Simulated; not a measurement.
# O8Co2Fe4, a composed functional: a self-consistent calculation at fixed positions

Program: an electronic-structure code (development build), plane waves with its own PAW datasets. The cell is a known structure type with other elements put in, at an estimated volume. It was generated, and needn't be a real material.

## Input

Lengths are in Å, energies in eV and positions fractional. Keys for the starting density, mixing and convergence are left out.

```yaml
crystal:
  lattice:
    - [-2.9488361, 2.9488361, 3.7983352]
    - [2.9488361, -2.9488361, 3.7983352]
    - [2.9488361, 2.9488361, -3.7983352]
  atoms:
    - { symbol: O, position: [0.148, 0.4, 0.308] }
    - { symbol: O, position: [0.6, 0.908, 0.748] }
    - { symbol: O, position: [0.092, 0.84, 0.692] }
    - { symbol: O, position: [0.16, 0.852, 0.252] }
    - { symbol: O, position: [0.602, 0.41, 0.752] }
    - { symbol: O, position: [0.15, 0.398, 0.808] }
    - { symbol: O, position: [0.658, 0.85, 0.248] }
    - { symbol: O, position: [0.59, 0.342, 0.192] }
    - { symbol: Co, position: [0.0, 0.0, 0.0] }
    - { symbol: Co, position: [0.75, 0.25, 0.5] }
    - { symbol: Fe, position: [0.375, 0.65, 0.775] }
    - { symbol: Fe, position: [0.35, 0.125, 0.725] }
    - { symbol: Fe, position: [0.875, 0.6, 0.225] }
    - { symbol: Fe, position: [0.4, 0.625, 0.275] }
kpoints:
  mp_grid: { grid: [4, 4, 4], shift: [0.0, 0.0, 0.0] }
magnetization:
  spin_polarized: false
scf:
  occupations: { method: fermi_dirac, width: 0.0249 }
  lower_state_search: "off"
hamiltonian:
  pseudopotentials: { kind: paw }
  xc: { exchange: r2scan, correlation: pbesol }
basis:
  ecutwfc: 500
```

## Result

- Free energy: -32784.7788 eV per cell, -2341.7699 eV per atom (its zero depends on the PAW datasets)
- Energy extrapolated to zero smearing: -32784.7637 eV per cell
- Valence electrons: 146
- k-points at the start of the run: 13
- Spin: not polarised

Electrons near each atom are the smooth valence density's integral over a sphere (radii in Å: O 0.95, Co 1.39, Fe 1.40). The spheres may overlap, only waves up to 11 Å⁻¹ are summed, and the values aren't ionic charges.

| Atom | Electrons |
|---|---|
| O 1 | 5.77 |
| O 2 | 5.77 |
| O 3 | 5.77 |
| O 4 | 5.77 |
| O 5 | 5.77 |
| O 6 | 5.77 |
| O 7 | 5.77 |
| O 8 | 5.77 |
| Co 9 | 17.16 |
| Co 10 | 17.16 |
| Fe 11 | 16.55 |
| Fe 12 | 16.55 |
| Fe 13 | 16.55 |
| Fe 14 | 16.55 |

Long-wave Fourier components of the smooth valence density, as its integral over the cell times exp(-iG·r), in electrons:

| h k l | d, Å | Re | Im |
|---|---|---|---|
| 0 1 0 | 4.659 | -6.69 | 6.69 |
| 0 1 -1 | 4.659 | -6.69 | -6.69 |
| 1 0 0 | 4.659 | -6.69 | -6.69 |
| 1 0 -1 | 4.659 | -6.69 | 6.69 |
| 1 -1 1 | 2.949 | 23.8 | 0.00 |
| 1 -1 -1 | 2.949 | 23.8 | 0.00 |
| 0 2 -1 | 2.808 | 23.6 | 0.94 |
| 1 1 0 | 2.808 | 23.6 | -0.94 |
| 1 1 -2 | 2.808 | 23.6 | -0.94 |
| 2 0 -1 | 2.808 | 23.6 | 0.94 |
| 0 1 1 | 2.492 | 19.6 | 26.8 |
| 0 1 -2 | 2.492 | 26.8 | -19.6 |
| 1 0 1 | 2.492 | 26.8 | -19.6 |
| 1 0 -2 | 2.492 | 19.6 | 26.8 |

This state isn't known to be the ground state.
